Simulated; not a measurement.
# Ta4Se2, PBE: a self-consistent calculation at fixed positions

Program: an electronic-structure code (development build), plane waves with its own PAW datasets. The cell is disordered. It was generated, and needn't be a real material.

## Input

Lengths are in Å, energies in eV and positions fractional. Keys for the starting density, mixing and convergence are left out.

```yaml
crystal:
  lattice:
    - [5.804948, -0.416963, -0.294086]
    - [0.001118, 4.667282, -0.740867]
    - [-0.541272, -0.545887, 4.476035]
  atoms:
    - { symbol: Ta, position: [0.184169, 0.295446, 0.032671] }
    - { symbol: Ta, position: [0.641315, 0.103073, 0.065433] }
    - { symbol: Se, position: [0.286859, 0.888247, 0.568154] }
    - { symbol: Se, position: [0.995234, 0.345676, 0.50916] }
    - { symbol: Ta, position: [0.833128, 0.834104, 0.526343] }
    - { symbol: Ta, position: [0.489068, 0.425195, 0.630411] }
kpoints:
  mp_grid: { grid: [3, 4, 4], shift: [0.0, 0.0, 0.5] }
magnetization:
  spin_polarized: false
scf:
  occupations: { method: fermi_dirac }
  lower_state_search: "off"
hamiltonian:
  pseudopotentials: { kind: paw }
  xc: pbe
basis:
  ecutwfc: 420
```

## Result

- Free energy: -50664.6065 eV per cell, -8444.1011 eV per atom (its zero depends on the PAW datasets)
- Energy extrapolated to zero smearing: -50664.5272 eV per cell
- Valence electrons: 84
- k-points at the start of the run: 24
- Spin: not polarised

Electrons near each atom are the smooth valence density's integral over a sphere (radii in Å: Ta 1.40, Se 1.40). The spheres may overlap, only waves up to 11 Å⁻¹ are summed, and the values aren't ionic charges.

| Atom | Electrons |
|---|---|
| Ta 1 | 11.32 |
| Ta 2 | 11.26 |
| Se 3 | 15.37 |
| Se 4 | 15.62 |
| Ta 5 | 11.34 |
| Ta 6 | 11.31 |

Long-wave Fourier components of the smooth valence density, as its integral over the cell times exp(-iG·r), in electrons:

| h k l | d, Å | Re | Im |
|---|---|---|---|
| 1 0 0 | 5.716 | 3.13 | -6.32 |
| 0 1 0 | 4.517 | 3.86 | -13.2 |
| 0 0 1 | 4.294 | -22.6 | 8.84 |
| 1 0 -1 | 3.784 | -14.8 | 6.65 |
| 1 -1 0 | 3.754 | -2.79 | 6.65 |
| 0 1 -1 | 3.686 | 7.74 | -10.3 |
| 1 1 0 | 3.366 | -5.91 | -3.21 |
| 1 1 -1 | 3.197 | -9.97 | 8.55 |
| 1 0 1 | 3.164 | -4.14 | -0.84 |
| 1 -1 1 | 3.007 | 8.35 | 7.33 |
| 2 0 0 | 2.858 | -1.27 | 1.12 |
| 0 1 1 | 2.743 | -1.78 | -11.4 |
| 1 -1 -1 | 2.674 | -1.37 | 1.25 |
| 2 0 -1 | 2.612 | -1.28 | -20.0 |

This state isn't known to be the ground state.
